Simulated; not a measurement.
# Cd2Sm2, r2SCAN: a self-consistent calculation at fixed positions

Program: an electronic-structure code (development build), plane waves with its own PAW datasets. The cell is a crystal's, with a point defect. It was generated, and needn't be a real material.

## Input

Lengths are in Å, energies in eV and positions fractional. Keys for the starting density, mixing and convergence are left out.

```yaml
crystal:
  lattice:
    - [3.699229, 0.019868, -3.72611]
    - [0.012768, 3.722423, -0.007101]
    - [3.672743, 0.005667, 3.699624]
  atoms:
    - { symbol: Cd, position: [0.999426, 0.475627, 0.513188] }
    - { symbol: Sm, position: [0.502829, 0.52306, 0.977349] }
    - { symbol: Cd, position: [0.013139, 0.030113, 0.024922] }
    - { symbol: Sm, position: [0.519279, 0.008109, 0.523912] }
kpoints:
  mp_grid: { grid: [4, 5, 4], shift: [0.0, 0.0, 0.0] }
magnetization:
  spin_polarized: false
scf:
  occupations: { method: fermi_dirac, width: 0.0774 }
  lower_state_search: standard
hamiltonian:
  pseudopotentials: { kind: paw }
  xc: r2scan
basis:
  ecutwfc: 500
```

## Result

- Free energy: -33042.9124 eV per cell, -8260.7281 eV per atom (its zero depends on the PAW datasets)
- Energy extrapolated to zero smearing: -33042.8429 eV per cell
- Valence electrons: 72
- k-points at the start of the run: 42
- Spin: not polarised

Electrons near each atom are the smooth valence density's integral over a sphere (radii in Å: Cd 1.40, Sm 1.40). The spheres may overlap, only waves up to 11 Å⁻¹ are summed, and the values aren't ionic charges.

| Atom | Electrons |
|---|---|
| Cd 1 | 18.79 |
| Sm 2 | 13.85 |
| Cd 3 | 18.78 |
| Sm 4 | 13.85 |

Long-wave Fourier components of the smooth valence density, as its integral over the cell times exp(-iG·r), in electrons:

| h k l | d, Å | Re | Im |
|---|---|---|---|
| 1 0 0 | 5.250 | 9.36 | 0.40 |
| 0 0 1 | 5.213 | -0.14 | 2.44 |
| 0 1 0 | 3.722 | 0.00 | -4.25 |
| 1 0 -1 | 3.713 | 0.15 | 1.79 |
| 1 0 1 | 3.686 | -0.69 | -6.50 |
| 1 1 0 | 3.047 | -0.32 | -5.72 |
| 0 1 1 | 3.033 | 9.17 | -1.90 |
| 0 1 -1 | 3.026 | 9.85 | 4.34 |
| 1 -1 0 | 3.026 | 0.02 | 5.16 |
| 1 1 -1 | 2.634 | 38.7 | -0.93 |
| 1 1 1 | 2.628 | 37.9 | -6.68 |
| 2 0 0 | 2.625 | 38.9 | -3.99 |
| 1 -1 -1 | 2.624 | 38.8 | 2.83 |
| 1 -1 1 | 2.610 | 38.3 | -3.03 |

This state isn't known to be the ground state.
